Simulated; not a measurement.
# Ru2F6, r2SCAN: a self-consistent calculation at fixed positions

Program: an electronic-structure code (development build), plane waves with its own PAW datasets. The cell is a slab in vacuum. It was generated, and needn't be a real material.

## Input

Lengths are in Å, energies in eV and positions fractional. Keys for the starting density, mixing and convergence are left out.

```yaml
crystal:
  lattice:
    - [5.01184, 0.0, 0.0]
    - [-0.010719, -5.453687, 0.0]
    - [0.0, 0.0, 13.596732]
  atoms:
    - { symbol: Ru, position: [0.026835, 0.929477, 0.021715], spin: 2.0 }
    - { symbol: Ru, position: [0.527495, 0.433563, 0.031093], spin: -2.0 }
    - { symbol: F, position: [0.681107, 0.500979, 0.162339] }
    - { symbol: F, position: [0.219394, 0.678226, 0.049612] }
    - { symbol: F, position: [0.17681, 0.359326, 0.244525] }
    - { symbol: F, position: [0.888247, 0.039805, 0.156779] }
    - { symbol: F, position: [0.388056, 0.879462, 0.252653] }
    - { symbol: F, position: [0.367842, 0.138878, 0.064318] }
kpoints:
  mp_grid: { grid: [4, 4, 1], shift: [0.5, 0.5, 0.0] }
magnetization:
  spin_polarized: true
scf:
  occupations: { method: fermi_dirac }
hamiltonian:
  pseudopotentials: { kind: paw }
  xc: r2scan
basis:
  ecutwfc: 500
```

## Result

- Free energy: -16622.5465 eV per cell, -2077.8183 eV per atom (its zero depends on the PAW datasets)
- Energy extrapolated to zero smearing: -16622.5020 eV per cell
- Valence electrons: 74
- k-points at the start of the run: 8
- Spin: collinear
- Total spin moment of the cell: about 1.9 μB

Electrons near each atom are the smooth valence density's integral over a sphere (radii in Å: Ru 1.40, F 0.96). The spheres may overlap, only waves up to 11 Å⁻¹ are summed, and the values aren't ionic charges. The spin moments are the program's own, from other spheres that don't overlap.

| Atom | Electrons | Spin moment, μB |
|---|---|---|
| Ru 1 | 15.23 | 1.72 |
| Ru 2 | 14.95 | -2.06 |
| F 3 | 6.61 | -0.29 |
| F 4 | 6.89 | 0.11 |
| F 5 | 6.32 | 0.87 |
| F 6 | 6.59 | 0.30 |
| F 7 | 6.30 | 0.90 |
| F 8 | 6.77 | -0.10 |

Long-wave Fourier components of the smooth valence density, as its integral over the cell times exp(-iG·r), in electrons:

| h k l | d, Å | Re | Im |
|---|---|---|---|
| 0 0 1 | 13.597 | 50.8 | -35.8 |
| 0 0 2 | 6.798 | 17.5 | -30.4 |
| 0 1 0 | 5.454 | 1.65 | -0.99 |
| 0 1 1 | 5.062 | -1.29 | -0.19 |
| 0 1 -1 | 5.062 | 3.29 | 0.59 |
| 1 0 0 | 5.012 | -2.82 | -10.6 |
| 1 0 1 | 4.702 | -6.06 | -2.67 |
| 1 0 -1 | 4.702 | 3.77 | -7.13 |
| 0 0 3 | 4.532 | 14.6 | -11.9 |
| 0 1 2 | 4.254 | -1.74 | 3.14 |
| 0 1 -2 | 4.254 | 3.26 | 2.44 |
| 1 0 2 | 4.034 | 1.63 | -1.50 |
| 1 0 -2 | 4.034 | -2.00 | -4.01 |
| 1 -1 0 | 3.694 | 15.8 | -12.0 |

This state isn't known to be the ground state.
